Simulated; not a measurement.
# Gd2Cl8, a composed functional: a self-consistent calculation at fixed positions

Program: an electronic-structure code (development build), plane waves with its own PAW datasets. The cell is a known structure type with other elements put in, at an estimated volume. It was generated, and needn't be a real material.

## Input

Lengths are in Å, energies in eV and positions fractional. Keys for the starting density, mixing and convergence are left out.

```yaml
crystal:
  lattice:
    - [0.0, 5.29518, 0.0]
    - [2.634191, -2.64759, 5.31755]
    - [7.782264, 2.64759, -5.31755]
  atoms:
    - { symbol: Gd, position: [0.25755, 0.75, 0.75] }
    - { symbol: Gd, position: [0.74245, 0.25, 0.25] }
    - { symbol: Cl, position: [0.8758, 0.4295, 0.6879] }
    - { symbol: Cl, position: [0.1342, 0.0705, 0.8121] }
    - { symbol: Cl, position: [0.1242, 0.5705, 0.3121] }
    - { symbol: Cl, position: [0.8658, 0.9295, 0.1879] }
    - { symbol: Cl, position: [0.38, 0.6854, 0.9438] }
    - { symbol: Cl, position: [0.6384, 0.8146, 0.5562] }
    - { symbol: Cl, position: [0.62, 0.3146, 0.0562] }
    - { symbol: Cl, position: [0.3616, 0.1854, 0.4438] }
kpoints:
  mp_grid: { grid: [4, 3, 2], shift: [0.0, 0.0, 0.5] }
magnetization:
  spin_polarized: false
scf:
  occupations: { method: fermi_dirac }
  lower_state_search: "off"
hamiltonian:
  pseudopotentials: { kind: paw }
  xc: { exchange: { b88: 0.88, pbe: 0.12 }, correlation: pbesol }
basis:
  ecutwfc: 420
```

## Result

- Free energy: -27425.4946 eV per cell, -2742.5495 eV per atom (its zero depends on the PAW datasets)
- Energy extrapolated to zero smearing: -27424.6790 eV per cell
- Valence electrons: 92
- k-points at the start of the run: 12
- Spin: not polarised

Electrons near each atom are the smooth valence density's integral over a sphere (radii in Å: Gd 1.40, Cl 1.28). The spheres may overlap, only waves up to 11 Å⁻¹ are summed, and the values aren't ionic charges.

| Atom | Electrons |
|---|---|
| Gd 1 | 16.25 |
| Gd 2 | 16.25 |
| Cl 3 | 6.23 |
| Cl 4 | 6.23 |
| Cl 5 | 6.23 |
| Cl 6 | 6.23 |
| Cl 7 | 6.23 |
| Cl 8 | 6.23 |
| Cl 9 | 6.23 |
| Cl 10 | 6.23 |

Long-wave Fourier components of the smooth valence density, as its integral over the cell times exp(-iG·r), in electrons:

| h k l | d, Å | Re | Im |
|---|---|---|---|
| 0 1 -1 | 5.318 | 26.7 | 0.00 |
| 1 0 0 | 4.740 | -1.30 | 0.00 |
| 1 -1 1 | 4.740 | -1.30 | 0.00 |
| 0 1 1 | 4.688 | -26.6 | 0.00 |
| 0 0 2 | 4.667 | -26.6 | 0.00 |
| 1 0 1 | 4.611 | 26.6 | 0.00 |
| 1 -1 0 | 4.611 | -26.6 | 0.00 |
| 1 0 -1 | 3.925 | -26.3 | 0.00 |
| 1 -1 2 | 3.925 | 26.3 | 0.00 |
| 1 0 2 | 3.713 | 0.60 | 0.00 |
| 1 -1 -1 | 3.713 | 0.60 | 0.00 |
| 1 1 0 | 3.164 | 21.0 | 0.00 |
| 1 -2 1 | 3.164 | -21.0 | 0.00 |
| 1 1 1 | 3.050 | 29.9 | 0.00 |

This state isn't known to be the ground state.
